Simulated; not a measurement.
# B4Rh6Ce2, PBE: a self-consistent calculation at fixed positions

Program: an electronic-structure code (development build), plane waves with its own PAW datasets. The cell matches entry 1510972 of the Crystallography Open Database, at 0.965 times its volume per atom.

## Input

Lengths are in Å, energies in eV and positions fractional. Keys for the starting density, mixing and convergence are left out.

```yaml
crystal:
  lattice:
    - [2.71675021, 4.70554574, 0.0]
    - [8.15025062, -4.70554574, 0.0]
    - [0.0, 0.0, 3.04825401]
  atoms:
    - { symbol: B, position: [0.0, 0.3333, 0.0] }
    - { symbol: B, position: [0.5, 0.8333, 0.0] }
    - { symbol: B, position: [0.49995, 0.16665, 0.0] }
    - { symbol: B, position: [0.99995, 0.66665, 0.0] }
    - { symbol: Rh, position: [0.25, 0.25, 0.5], spin: 1.0 }
    - { symbol: Rh, position: [0.75, 0.75, 0.5], spin: 1.0 }
    - { symbol: Rh, position: [0.0, 0.5, 0.5], spin: 1.0 }
    - { symbol: Rh, position: [0.5, 0.0, 0.5], spin: 1.0 }
    - { symbol: Rh, position: [0.25, 0.75, 0.5], spin: 1.0 }
    - { symbol: Rh, position: [0.75, 0.25, 0.5], spin: 1.0 }
    - { symbol: Ce, position: [0.0, 0.0, 0.0], spin: 1.0 }
    - { symbol: Ce, position: [0.5, 0.5, 0.0], spin: 1.0 }
kpoints:
  mp_grid: { grid: [4, 2, 6], shift: [0.0, 0.5, 0.5] }
magnetization:
  spin_polarized: true
scf:
  occupations: { method: fermi_dirac }
hamiltonian:
  pseudopotentials: { kind: paw }
  xc: pbe
basis:
  ecutwfc: 420
```

## Result

- Free energy: -52200.3583 eV per cell, -4350.0299 eV per atom (its zero depends on the PAW datasets)
- Energy extrapolated to zero smearing: -52200.1841 eV per cell
- Valence electrons: 138
- k-points at the start of the run: 12
- Spin: collinear
- Total spin moment of the cell: about 1.4 μB

Electrons near each atom are the smooth valence density's integral over a sphere (radii in Å: B 1.15, Rh 1.40, Ce 1.40). The spheres may overlap, only waves up to 11 Å⁻¹ are summed, and the values aren't ionic charges. The spin moments are the program's own, from other spheres that don't overlap.

| Atom | Electrons | Spin moment, μB |
|---|---|---|
| B 1 | 3.09 | 0.00 |
| B 2 | 3.09 | 0.00 |
| B 3 | 3.09 | 0.00 |
| B 4 | 3.09 | 0.00 |
| Rh 5 | 16.70 | -0.01 |
| Rh 6 | 16.70 | -0.01 |
| Rh 7 | 16.70 | -0.01 |
| Rh 8 | 16.70 | -0.01 |
| Rh 9 | 16.70 | -0.01 |
| Rh 10 | 16.70 | -0.01 |
| Ce 11 | 9.51 | 0.61 |
| Ce 12 | 9.51 | 0.61 |

Long-wave Fourier components of the smooth valence density, as its integral over the cell times exp(-iG·r), in electrons:

| h k l | d, Å | Re | Im |
|---|---|---|---|
| 1 1 0 | 4.705 | -16.4 | 0.00 |
| 0 2 0 | 4.705 | -16.4 | 0.00 |
| 1 -1 0 | 4.705 | -16.4 | 0.00 |
| 0 0 1 | 3.048 | -50.1 | 0.00 |
| 1 3 0 | 2.717 | -7.69 | 0.00 |
| 2 0 0 | 2.717 | -7.69 | 0.00 |
| 1 -3 0 | 2.717 | -7.69 | 0.00 |
| 1 1 1 | 2.558 | 22.8 | 0.00 |
| 1 1 -1 | 2.558 | 22.8 | 0.00 |
| 0 2 1 | 2.558 | 22.8 | 0.00 |
| 0 2 -1 | 2.558 | 22.8 | 0.00 |
| 1 -1 1 | 2.558 | 22.8 | 0.00 |
| 1 -1 -1 | 2.558 | 22.8 | 0.00 |
| 2 2 0 | 2.353 | 53.6 | 0.00 |

This state isn't known to be the ground state. An open f shell has many self-consistent states, and a run often ends in a higher one.
